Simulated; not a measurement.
# La4Sb4Au4, LDA +U: a self-consistent calculation at fixed positions

Program: an electronic-structure code (development build), plane waves with its own PAW datasets. The cell matches entry 4123309 of the Crystallography Open Database, at 1.045 times its volume per atom.

## Input

Lengths are in Å, energies in eV and positions fractional. Keys for the starting density, mixing and convergence are left out.

```yaml
crystal:
  lattice:
    - [2.353529, 4.076437, 0.0]
    - [-2.353539, 4.076437, 0.0]
    - [0.0, 0.0, 17.080643]
  atoms:
    - { symbol: La, position: [0.0, 0.0, 0.0] }
    - { symbol: La, position: [0.0, 0.0, 0.5] }
    - { symbol: Sb, position: [0.33333, 0.33334, 0.1128] }
    - { symbol: Sb, position: [0.66667, 0.66666, 0.6128] }
    - { symbol: Sb, position: [0.33333, 0.33334, 0.3872] }
    - { symbol: Sb, position: [0.66667, 0.66666, 0.8872] }
    - { symbol: Au, position: [0.33333, 0.33334, 0.65742] }
    - { symbol: Au, position: [0.66667, 0.66666, 0.15742] }
    - { symbol: Au, position: [0.33333, 0.33334, 0.84258] }
    - { symbol: Au, position: [0.66667, 0.66666, 0.34258] }
    - { symbol: La, position: [0.0, 0.0, 0.25] }
    - { symbol: La, position: [0.0, 0.0, 0.75] }
kpoints:
  mp_grid: { grid: [5, 5, 1], shift: [0.0, 0.0, 0.0] }
magnetization:
  spin_polarized: false
scf:
  occupations: { method: methfessel_paxton, width: 0.0209 }
  lower_state_search: "off"
hamiltonian:
  pseudopotentials: { kind: paw }
  xc: lda
  hubbard:
    projectors: all-electron-ortho-atomic
    sites: [{ species: La, l: d, u_eff: 6.62 }]
basis:
  ecutwfc: 420
```

## Result

- Free energy: -101098.8928 eV per cell, -8424.9077 eV per atom (its zero depends on the PAW datasets)
- Energy extrapolated to zero smearing: -101098.8926 eV per cell
- Valence electrons: 180
- k-points at the start of the run: 5
- Spin: not polarised

Electrons near each atom are the smooth valence density's integral over a sphere (radii in Å: La 1.40, Sb 1.40, Au 1.40). The spheres may overlap, only waves up to 11 Å⁻¹ are summed, and the values aren't ionic charges.

| Atom | Electrons |
|---|---|
| La 1 | 8.07 |
| La 2 | 8.07 |
| Sb 3 | 13.34 |
| Sb 4 | 13.34 |
| Sb 5 | 13.34 |
| Sb 6 | 13.34 |
| Au 7 | 17.97 |
| Au 8 | 17.97 |
| Au 9 | 17.97 |
| Au 10 | 17.97 |
| La 11 | 8.10 |
| La 12 | 8.10 |

Eigenvalues of the Hubbard occupation matrices (for one spin):

- La 1 5d: 0.07 0.10 0.10 0.22 0.22
- La 2 5d: 0.07 0.10 0.10 0.22 0.22
- La 11 5d: 0.09 0.18 0.18 0.19 0.19
- La 12 5d: 0.09 0.18 0.18 0.19 0.19

Long-wave Fourier components of the smooth valence density, as its integral over the cell times exp(-iG·r), in electrons:

| h k l | d, Å | Re | Im |
|---|---|---|---|
| 0 0 2 | 8.540 | -19.9 | 0.00 |
| 0 0 4 | 4.270 | -58.6 | 0.00 |
| 0 1 0 | 4.076 | -27.6 | 0.00 |
| 1 0 0 | 4.076 | -27.6 | 0.00 |
| 1 1 0 | 4.076 | -27.6 | 0.00 |
| 0 1 1 | 3.965 | 16.9 | 0.00 |
| 0 1 -1 | 3.965 | -16.9 | 0.00 |
| 1 0 1 | 3.965 | 16.9 | 0.00 |
| 1 0 -1 | 3.965 | -16.9 | 0.00 |
| 1 1 1 | 3.965 | -16.9 | 0.00 |
| 1 1 -1 | 3.965 | 16.9 | 0.00 |
| 0 1 2 | 3.679 | 7.62 | 0.00 |
| 0 1 -2 | 3.679 | 7.62 | 0.00 |
| 1 0 2 | 3.679 | 7.62 | 0.00 |

This state isn't known to be the ground state.
